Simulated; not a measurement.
# Bi2SbTe2S2, ωPBEh: a self-consistent calculation at fixed positions

Program: an electronic-structure code (development build), plane waves with its own PAW datasets. The cell is a known structure type with other elements put in, at an estimated volume. It was generated, and needn't be a real material.

## Input

Lengths are in Å, energies in eV and positions fractional. Keys for the starting density, mixing and convergence are left out.

```yaml
crystal:
  lattice:
    - [2.154262, 3.731286, 0.0]
    - [-2.154262, 3.731286, 0.0]
    - [0.0, -2.487524, 13.592176]
  atoms:
    - { symbol: Bi, position: [0.58139, 0.58139, 0.74417] }
    - { symbol: Bi, position: [0.41861, 0.41861, 0.25583] }
    - { symbol: Sb, position: [0.0, 0.0, 0.0] }
    - { symbol: Te, position: [0.87066, 0.87066, 0.61198] }
    - { symbol: Te, position: [0.12934, 0.12934, 0.38802] }
    - { symbol: S, position: [0.29134, 0.29134, 0.87402] }
    - { symbol: S, position: [0.70866, 0.70866, 0.12598] }
kpoints:
  mp_grid: { grid: [3, 3, 1], shift: [0, 0, 0] }
magnetization:
  spin_polarized: false
scf:
  occupations: { method: fermi_dirac, width: 0.0113 }
hamiltonian:
  pseudopotentials: { kind: paw }
  xc: wpbeh
basis:
  ecutwfc: 420
```

## Result

The hybrid ran on the mesh above. Its free energy and density were then corrected to a 5×5×2 mesh, by adding the change that a PBE run showed between the two meshes.

- Free energy: -47029.8952 eV per cell, -6718.5565 eV per atom (its zero depends on the PAW datasets)
- Valence electrons: 89
- k-points at the start of the run: 4
- Spin: not polarised

Electrons near each atom are the smooth valence density's integral over a sphere (radii in Å: Bi 1.40, Sb 1.40, Te 1.40, S 1.32). The spheres may overlap, only waves up to 11 Å⁻¹ are summed, and the values aren't ionic charges.

| Atom | Electrons |
|---|---|
| Bi 1 | 12.62 |
| Bi 2 | 12.62 |
| Sb 3 | 12.67 |
| Te 4 | 14.02 |
| Te 5 | 14.02 |
| S 6 | 5.15 |
| S 7 | 5.15 |

Long-wave Fourier components of the smooth valence density, as its integral over the cell times exp(-iG·r), in electrons:

| h k l | d, Å | Re | Im |
|---|---|---|---|
| 0 0 1 | 13.592 | -2.12 | 0.00 |
| 0 0 2 | 6.796 | -8.03 | 0.00 |
| 0 0 3 | 4.531 | 20.4 | 0.00 |
| 0 1 0 | 3.716 | 6.99 | 0.00 |
| 1 0 0 | 3.716 | 6.99 | 0.00 |
| 1 1 -1 | 3.716 | 6.98 | 0.00 |
| 0 1 -1 | 3.670 | 12.7 | 0.00 |
| 1 0 -1 | 3.670 | 12.7 | 0.00 |
| 1 1 0 | 3.670 | 12.7 | 0.00 |
| 0 1 1 | 3.504 | -16.2 | 0.00 |
| 1 0 1 | 3.504 | -16.2 | 0.00 |
| 1 1 -2 | 3.504 | -16.2 | 0.00 |
| 0 0 4 | 3.398 | 1.04 | 0.00 |
| 0 1 -2 | 3.393 | 5.67 | 0.00 |

This state isn't known to be the ground state.
